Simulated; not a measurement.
# Se4HgIn2, PBE: a self-consistent calculation at fixed positions

Program: an electronic-structure code (development build), plane waves with its own PAW datasets. The cell is strained, with displaced atoms. It was generated, and needn't be a real material.

## Input

Lengths are in Å, energies in eV and positions fractional. Keys for the starting density, mixing and convergence are left out.

```yaml
crystal:
  lattice:
    - [0.050194, 5.785275, -0.133585]
    - [5.655038, 0.050194, -0.029007]
    - [2.882308, 3.054471, -5.89768]
  atoms:
    - { symbol: Se, position: [0.365027, 0.397011, 0.724431] }
    - { symbol: Se, position: [0.572204, 0.075207, 0.277924] }
    - { symbol: Se, position: [0.920107, 0.882943, 0.706861] }
    - { symbol: Se, position: [0.13718, 0.659618, 0.278607] }
    - { symbol: Hg, position: [0.015684, 0.018948, 0.998865] }
    - { symbol: In, position: [0.710277, 0.224794, 0.531992] }
    - { symbol: In, position: [0.490293, 0.498255, 0.988763] }
kpoints:
  mp_grid: { grid: [4, 4, 3], shift: [0.5, 0.5, 0.5] }
magnetization:
  spin_polarized: false
scf:
  occupations: { method: fermi_dirac }
  lower_state_search: "off"
hamiltonian:
  pseudopotentials: { kind: paw }
  xc: pbe
basis:
  ecutwfc: 420
```

## Result

- Free energy: -46887.4771 eV per cell, -6698.2110 eV per atom (its zero depends on the PAW datasets)
- Energy extrapolated to zero smearing: -46887.4769 eV per cell
- Valence electrons: 110
- k-points at the start of the run: 24
- Spin: not polarised

Electrons near each atom are the smooth valence density's integral over a sphere (radii in Å: Se 1.40, Hg 1.40, In 1.40). The spheres may overlap, only waves up to 11 Å⁻¹ are summed, and the values aren't ionic charges.

| Atom | Electrons |
|---|---|
| Se 1 | 15.31 |
| Se 2 | 15.00 |
| Se 3 | 15.04 |
| Se 4 | 14.97 |
| Hg 5 | 18.75 |
| In 6 | 11.60 |
| In 7 | 11.46 |

Long-wave Fourier components of the smooth valence density, as the integral over the cell of the density times exp(-iG·r), in electrons:

| h k l | d, Å | Re | Im |
|---|---|---|---|
| 0 0 1 | 5.811 | 6.40 | 2.72 |
| 1 0 1 | 5.274 | 5.09 | -6.56 |
| 0 1 1 | 5.104 | 9.47 | -0.28 |
| 1 0 0 | 5.082 | 3.29 | -0.36 |
| 0 1 0 | 5.065 | 11.9 | -5.95 |
| 1 1 1 | 4.077 | 12.2 | -4.13 |
| 1 -1 0 | 4.008 | 14.6 | -2.48 |
| 1 1 2 | 3.402 | 31.4 | -44.5 |
| 1 -1 1 | 3.339 | 27.5 | 46.1 |
| 1 0 2 | 3.290 | 9.43 | 8.30 |
| 1 1 0 | 3.277 | 29.6 | 43.5 |
| 1 -1 -1 | 3.261 | 29.8 | -41.4 |
| 0 1 2 | 3.211 | 1.17 | -14.4 |
| 0 1 -1 | 3.182 | -2.85 | 9.13 |

This state isn't known to be the ground state.
